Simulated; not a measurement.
# O8Ta2In2, a composed functional: a self-consistent calculation at fixed positions

Program: an electronic-structure code (development build), plane waves with its own PAW datasets. The cell is strained, with displaced atoms. It was generated, and needn't be a real material.

## Input

Lengths are in Å, energies in eV and positions fractional. Keys for the starting density, mixing and convergence are left out.

```yaml
crystal:
  lattice:
    - [4.804719, 0.10048, -0.056911]
    - [0.120136, 5.728417, -0.087166]
    - [-0.188326, -0.080482, 4.988359]
  atoms:
    - { symbol: O, position: [0.236933, 0.116581, 0.592371] }
    - { symbol: O, position: [0.779122, 0.113272, 0.89837] }
    - { symbol: O, position: [0.755366, 0.883251, 0.401382] }
    - { symbol: O, position: [0.232498, 0.903257, 0.092666] }
    - { symbol: O, position: [0.272483, 0.394378, 0.072733] }
    - { symbol: O, position: [0.719953, 0.411319, 0.448011] }
    - { symbol: O, position: [0.711779, 0.61114, 0.93451] }
    - { symbol: O, position: [0.294755, 0.611789, 0.551621] }
    - { symbol: Ta, position: [0.476703, 0.669256, 0.241019] }
    - { symbol: Ta, position: [0.49438, 0.332975, 0.773424] }
    - { symbol: In, position: [0.012389, 0.180191, 0.253443] }
    - { symbol: In, position: [0.004221, 0.820518, 0.744126] }
kpoints:
  mp_grid: { grid: [4, 3, 4], shift: [0.5, 0.0, 0.0] }
magnetization:
  spin_polarized: false
scf:
  occupations: { method: fermi_dirac }
  lower_state_search: "off"
hamiltonian:
  pseudopotentials: { kind: paw }
  xc: { exchange: r2scan, correlation: pbe }
basis:
  ecutwfc: 500
```

## Result

- Free energy: -35666.3551 eV per cell, -2972.1963 eV per atom (its zero depends on the PAW datasets)
- Energy extrapolated to zero smearing: -35666.3551 eV per cell
- Valence electrons: 100
- k-points at the start of the run: 24
- Spin: not polarised

Electrons near each atom are the smooth valence density's integral over a sphere (radii in Å: O 0.95, Ta 1.40, In 1.40). The spheres may overlap, only waves up to 11 Å⁻¹ are summed, and the values aren't ionic charges.

| Atom | Electrons |
|---|---|
| O 1 | 5.85 |
| O 2 | 5.86 |
| O 3 | 5.80 |
| O 4 | 5.92 |
| O 5 | 5.94 |
| O 6 | 5.82 |
| O 7 | 5.86 |
| O 8 | 5.93 |
| Ta 9 | 12.12 |
| Ta 10 | 11.84 |
| In 11 | 11.90 |
| In 12 | 11.78 |

Long-wave Fourier components of the smooth valence density, as the integral over the cell of the density times exp(-iG·r), in electrons:

| h k l | d, Å | Re | Im |
|---|---|---|---|
| 0 1 0 | 5.723 | -1.37 | 0.42 |
| 0 0 1 | 4.984 | 0.69 | -0.29 |
| 1 0 0 | 4.796 | -1.00 | -2.60 |
| 0 1 -1 | 3.816 | -0.74 | -1.49 |
| 1 1 0 | 3.752 | 19.4 | -1.63 |
| 0 1 1 | 3.704 | 0.57 | -1.04 |
| 1 -1 0 | 3.605 | 20.4 | 0.77 |
| 1 0 -1 | 3.543 | 1.41 | -0.37 |
| 1 0 1 | 3.375 | -2.97 | -0.20 |
| 1 1 -1 | 3.084 | 23.1 | -0.24 |
| 1 -1 -1 | 2.946 | -22.1 | -0.29 |
| 1 1 1 | 2.917 | -21.6 | 1.47 |
| 1 -1 1 | 2.897 | 23.7 | 0.03 |
| 0 2 0 | 2.861 | -7.88 | -0.54 |

This state isn't known to be the ground state.
